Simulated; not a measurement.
# Li2Be2B2O6, a composed functional: a self-consistent calculation at fixed positions

Program: an electronic-structure code (development build), plane waves with its own PAW datasets. The cell is strained, with displaced atoms. It was generated, and needn't be a real material.

## Input

Lengths are in Å, energies in eV and positions fractional. Keys for the starting density, mixing and convergence are left out.

```yaml
crystal:
  lattice:
    - [4.782769, 0.042775, -0.038907]
    - [2.385235, 4.232243, -0.030105]
    - [1.850405, 1.534813, 5.460216]
  atoms:
    - { symbol: Li, position: [0.749453, 0.136163, 0.140678] }
    - { symbol: Li, position: [0.250995, 0.872756, 0.834311] }
    - { symbol: Be, position: [0.363468, 0.719713, 0.336442] }
    - { symbol: Be, position: [0.60941, 0.312275, 0.645862] }
    - { symbol: B, position: [0.074026, 0.390951, 0.258494] }
    - { symbol: B, position: [0.918548, 0.592857, 0.706954] }
    - { symbol: O, position: [0.12338, 0.672748, 0.207115] }
    - { symbol: O, position: [0.860068, 0.320348, 0.813177] }
    - { symbol: O, position: [0.321016, 0.088311, 0.26852] }
    - { symbol: O, position: [0.671751, 0.876609, 0.751974] }
    - { symbol: O, position: [0.27398, 0.548798, 0.674807] }
    - { symbol: O, position: [0.739621, 0.450493, 0.318504] }
kpoints:
  mp_grid: { grid: [5, 5, 4], shift: [0.5, 0.0, 0.0] }
magnetization:
  spin_polarized: false
scf:
  occupations: { method: fermi_dirac }
  lower_state_search: "off"
hamiltonian:
  pseudopotentials: { kind: paw }
  xc: { exchange: rpbe, correlation: lyp }
basis:
  ecutwfc: 420
```

## Result

- Free energy: -4346.2480 eV per cell, -362.1873 eV per atom (its zero depends on the PAW datasets)
- Energy extrapolated to zero smearing: -4346.2480 eV per cell
- Valence electrons: 52
- k-points at the start of the run: 51
- Spin: not polarised

Electrons near each atom are the smooth valence density's integral over a sphere (radii in Å: Li 1.40, Be 1.31, B 1.15, O 0.95). The spheres may overlap, only waves up to 11 Å⁻¹ are summed, and the values aren't ionic charges.

| Atom | Electrons |
|---|---|
| Li 1 | 3.42 |
| Li 2 | 3.32 |
| Be 3 | 3.92 |
| Be 4 | 3.93 |
| B 5 | 5.11 |
| B 6 | 4.85 |
| O 7 | 5.91 |
| O 8 | 5.94 |
| O 9 | 5.97 |
| O 10 | 5.90 |
| O 11 | 5.93 |
| O 12 | 5.95 |

Long-wave Fourier components of the smooth valence density, as its integral over the cell times exp(-iG·r), in electrons:

| h k l | d, Å | Re | Im |
|---|---|---|---|
| 0 0 1 | 5.479 | -1.08 | -0.21 |
| 1 0 0 | 4.099 | 2.83 | 0.28 |
| 0 1 0 | 4.060 | -6.64 | 0.64 |
| 1 1 1 | 3.953 | -1.10 | 0.18 |
| 1 1 0 | 3.841 | -0.05 | -1.48 |
| 0 1 1 | 3.775 | 1.03 | -0.90 |
| 1 0 1 | 3.546 | -2.63 | 0.22 |
| 1 0 -1 | 3.070 | 7.72 | 2.46 |
| 0 1 -1 | 2.914 | 7.01 | -0.33 |
| 1 1 2 | 2.808 | 18.4 | 0.65 |
| 0 0 2 | 2.740 | -23.9 | 1.15 |
| 1 1 -1 | 2.690 | 2.89 | -0.44 |
| 0 1 2 | 2.615 | 6.31 | -0.37 |
| 1 0 2 | 2.453 | -6.60 | 0.54 |

This state isn't known to be the ground state.
